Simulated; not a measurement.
# Sr4Li4Sb4, a composed functional: a self-consistent calculation at fixed positions

Program: an electronic-structure code (development build), plane waves with its own PAW datasets. The cell is strained, with displaced atoms. It was generated, and needn't be a real material.

## Input

Lengths are in Å, energies in eV and positions fractional. Keys for the starting density, mixing and convergence are left out.

```yaml
crystal:
  lattice:
    - [7.807212, 0.01532, 0.067732]
    - [0.009173, 4.678408, -0.028278]
    - [0.071193, -0.049639, 8.197942]
  atoms:
    - { symbol: Sr, position: [0.013935, 0.243472, 0.300463] }
    - { symbol: Sr, position: [0.499353, 0.726581, 0.832129] }
    - { symbol: Sr, position: [0.48284, 0.212317, 0.199358] }
    - { symbol: Sr, position: [0.981832, 0.724294, 0.723858] }
    - { symbol: Li, position: [0.374019, 0.768798, 0.461466] }
    - { symbol: Li, position: [0.165005, 0.248473, 0.927834] }
    - { symbol: Li, position: [0.830098, 0.733032, 0.044379] }
    - { symbol: Li, position: [0.6418, 0.259452, 0.577673] }
    - { symbol: Sb, position: [0.274074, 0.228448, 0.578806] }
    - { symbol: Sb, position: [0.23241, 0.757537, 0.080264] }
    - { symbol: Sb, position: [0.808761, 0.234881, 0.882374] }
    - { symbol: Sb, position: [0.701881, 0.775179, 0.409411] }
kpoints:
  mp_grid: { grid: [3, 4, 3], shift: [0.0, 0.0, 0.0] }
magnetization:
  spin_polarized: false
scf:
  occupations: { method: fermi_dirac }
  lower_state_search: "off"
hamiltonian:
  pseudopotentials: { kind: paw }
  xc: { exchange: { pbe: 0.89, slater: 0.11 }, correlation: vwn5 }
basis:
  ecutwfc: 420
```

## Result

- Free energy: -41205.4872 eV per cell, -3433.7906 eV per atom (its zero depends on the PAW datasets)
- Energy extrapolated to zero smearing: -41205.4857 eV per cell
- Valence electrons: 112
- k-points at the start of the run: 19
- Spin: not polarised

Electrons near each atom are the smooth valence density's integral over a sphere (radii in Å: Sr 1.40, Li 1.40, Sb 1.40). The spheres may overlap, only waves up to 11 Å⁻¹ are summed, and the values aren't ionic charges.

| Atom | Electrons |
|---|---|
| Sr 1 | 8.06 |
| Sr 2 | 8.12 |
| Sr 3 | 8.11 |
| Sr 4 | 8.15 |
| Li 5 | 2.94 |
| Li 6 | 2.82 |
| Li 7 | 2.76 |
| Li 8 | 2.78 |
| Sb 9 | 13.35 |
| Sb 10 | 13.42 |
| Sb 11 | 13.42 |
| Sb 12 | 13.33 |

Long-wave Fourier components of the smooth valence density, as the integral over the cell of the density times exp(-iG·r), in electrons:

| h k l | d, Å | Re | Im |
|---|---|---|---|
| 0 0 1 | 8.197 | 1.32 | 2.46 |
| 1 0 0 | 7.806 | -0.65 | -1.83 |
| 1 0 1 | 5.703 | 1.63 | 2.86 |
| 1 0 -1 | 5.604 | 8.84 | -5.88 |
| 0 1 0 | 4.678 | 4.92 | 0.04 |
| 0 0 2 | 4.098 | 5.00 | 5.63 |
| 0 1 -1 | 4.084 | -5.96 | 7.32 |
| 0 1 1 | 4.042 | 2.33 | 0.79 |
| 1 1 0 | 4.020 | -4.15 | -4.97 |
| 1 -1 0 | 4.005 | 0.59 | 4.64 |
| 2 0 0 | 3.903 | -17.1 | 3.65 |
| 1 0 2 | 3.655 | -35.9 | -3.84 |
| 1 -1 1 | 3.627 | -25.5 | -0.45 |
| 1 1 -1 | 3.611 | 28.0 | -4.16 |

This state isn't known to be the ground state.
